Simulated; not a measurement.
# Ba2Fe2O6, PBEsol: a self-consistent calculation at fixed positions

Program: an electronic-structure code (development build), plane waves with its own PAW datasets. The cell is a known structure type with other elements put in, at an estimated volume. It was generated, and needn't be a real material.

## Input

Lengths are in Å, energies in eV and positions fractional. Keys for the starting density, mixing and convergence are left out.

```yaml
crystal:
  lattice:
    - [3.95406109, 0.0, 0.0]
    - [0.01131604, 3.95404107, 0.0]
    - [0.02263208, 0.02257402, 7.90806211]
  atoms:
    - { symbol: Ba, position: [0.0, 0.0, 0.0] }
    - { symbol: Ba, position: [0.0, 0.0, 0.5] }
    - { symbol: Fe, position: [0.4893, 0.4893, 0.24465] }
    - { symbol: Fe, position: [0.4893, 0.4893, 0.74465] }
    - { symbol: O, position: [0.5113, 0.5113, 0.01] }
    - { symbol: O, position: [0.5113, 0.5113, 0.51] }
    - { symbol: O, position: [0.02, 0.5113, 0.25565] }
    - { symbol: O, position: [0.02, 0.5113, 0.75565] }
    - { symbol: O, position: [0.5113, 0.02, 0.25565] }
    - { symbol: O, position: [0.5113, 0.02, 0.75565] }
kpoints:
  mp_grid: { grid: [5, 5, 3], shift: [0.0, 0.0, 0.0] }
magnetization:
  spin_polarized: false
scf:
  occupations: { method: tetrahedron }
hamiltonian:
  pseudopotentials: { kind: paw }
  xc: pbesol
basis:
  ecutwfc: 420
```

## Result

- Free energy: -23990.7307 eV per cell, -2399.0731 eV per atom (its zero depends on the PAW datasets)
- Valence electrons: 88
- k-points at the start of the run: 24
- Spin: not polarised

Electrons near each atom are the smooth valence density's integral over a sphere (radii in Å: Ba 1.40, Fe 1.40, O 0.95). The spheres may overlap, only waves up to 11 Å⁻¹ are summed, and the values aren't ionic charges.

| Atom | Electrons |
|---|---|
| Ba 1 | 7.44 |
| Ba 2 | 7.44 |
| Fe 3 | 16.51 |
| Fe 4 | 16.51 |
| O 5 | 5.60 |
| O 6 | 5.60 |
| O 7 | 5.60 |
| O 8 | 5.60 |
| O 9 | 5.60 |
| O 10 | 5.60 |

Long-wave Fourier components of the smooth valence density, as the integral over the cell of the density times exp(-iG·r), in electrons:

| h k l | d, Å | Re | Im |
|---|---|---|---|
| 0 0 2 | 3.954 | -25.2 | -1.56 |
| 0 1 0 | 3.954 | -25.2 | -1.57 |
| 1 0 0 | 3.954 | -25.2 | -1.57 |
| 0 1 2 | 2.800 | 19.1 | 5.10 |
| 1 0 2 | 2.800 | 19.1 | 5.10 |
| 1 1 0 | 2.800 | 19.1 | 5.10 |
| 0 1 -2 | 2.792 | 19.0 | 0.00 |
| 1 0 -2 | 2.792 | 19.0 | 0.00 |
| 1 -1 0 | 2.792 | 19.0 | 0.00 |
| 1 1 2 | 2.289 | 5.45 | -9.53 |
| 1 -1 2 | 2.281 | 5.68 | -3.20 |
| 1 -1 -2 | 2.281 | 5.68 | 3.20 |
| 1 1 -2 | 2.281 | 5.68 | -3.20 |
| 0 0 4 | 1.977 | 35.2 | -0.91 |

This state isn't known to be the ground state. Spin polarisation was switched off, and a magnetic state may lie much lower.
